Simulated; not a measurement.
# Th4C8, a composed functional: a self-consistent calculation at fixed positions

Program: an electronic-structure code (development build), plane waves with its own PAW datasets. The cell is strained, with displaced atoms. It was generated, and needn't be a real material.

## Input

Lengths are in Å, energies in eV and positions fractional. Keys for the starting density, mixing and convergence are left out.

```yaml
crystal:
  lattice:
    - [3.354734, 6.3959, 0.045053]
    - [3.308457, -2.10821, 0.005382]
    - [-1.747666, -2.164962, -6.422149]
  atoms:
    - { symbol: Th, position: [0.984727, 0.775143, 0.767352] }
    - { symbol: Th, position: [0.484655, 0.307274, 0.751086] }
    - { symbol: Th, position: [0.548761, 0.721742, 0.260801] }
    - { symbol: Th, position: [0.018773, 0.231548, 0.246446] }
    - { symbol: C, position: [0.156096, 0.314648, 0.917069] }
    - { symbol: C, position: [0.668806, 0.846783, 0.926055] }
    - { symbol: C, position: [0.710354, 0.277769, 0.587533] }
    - { symbol: C, position: [0.207356, 0.779564, 0.565969] }
    - { symbol: C, position: [0.337833, 0.217278, 0.083694] }
    - { symbol: C, position: [0.807679, 0.679949, 0.089456] }
    - { symbol: C, position: [0.788572, 0.219471, 0.427206] }
    - { symbol: C, position: [0.279227, 0.671046, 0.415659] }
kpoints:
  mp_grid: { grid: [3, 5, 3], shift: [0.5, 0.5, 0.5] }
magnetization:
  spin_polarized: false
scf:
  occupations: { method: fermi_dirac, width: 0.0135 }
  lower_state_search: "off"
hamiltonian:
  pseudopotentials: { kind: paw }
  xc: { exchange: { b88: 0.48, slater: 0.52 }, correlation: lda }
basis:
  ecutwfc: 420
```

## Result

- Free energy: -54480.9611 eV per cell, -4540.0801 eV per atom (its zero depends on the PAW datasets)
- Energy extrapolated to zero smearing: -54480.9592 eV per cell
- Valence electrons: 80
- k-points at the start of the run: 23
- Spin: not polarised

Electrons near each atom are the smooth valence density's integral over a sphere (radii in Å: Th 1.40, C 1.06). The spheres may overlap, only waves up to 11 Å⁻¹ are summed, and the values aren't ionic charges.

| Atom | Electrons |
|---|---|
| Th 1 | 8.74 |
| Th 2 | 8.74 |
| Th 3 | 8.72 |
| Th 4 | 8.74 |
| C 5 | 4.12 |
| C 6 | 4.14 |
| C 7 | 4.06 |
| C 8 | 4.05 |
| C 9 | 4.00 |
| C 10 | 4.15 |
| C 11 | 4.06 |
| C 12 | 4.13 |

Long-wave Fourier components of the smooth valence density, as the integral over the cell of the density times exp(-iG·r), in electrons:

| h k l | d, Å | Re | Im |
|---|---|---|---|
| 1 0 0 | 6.592 | 0.27 | 2.19 |
| 0 0 1 | 6.404 | 0.44 | -0.43 |
| 1 0 -1 | 5.936 | -0.35 | 0.48 |
| 0 1 0 | 3.895 | -2.55 | -0.67 |
| 1 0 1 | 3.880 | 1.33 | 0.36 |
| 2 0 -1 | 3.571 | 3.02 | -1.59 |
| 1 -1 0 | 3.530 | 3.84 | 1.45 |
| 1 0 -2 | 3.481 | -0.78 | -1.88 |
| 0 1 -1 | 3.463 | 0.40 | -0.44 |
| 2 0 0 | 3.296 | 2.77 | -3.03 |
| 1 -1 -1 | 3.287 | -2.05 | 0.61 |
| 1 1 -1 | 3.226 | -0.80 | -2.02 |
| 0 1 1 | 3.207 | 0.94 | 0.10 |
| 0 0 2 | 3.202 | -7.05 | 1.27 |

This state isn't known to be the ground state.
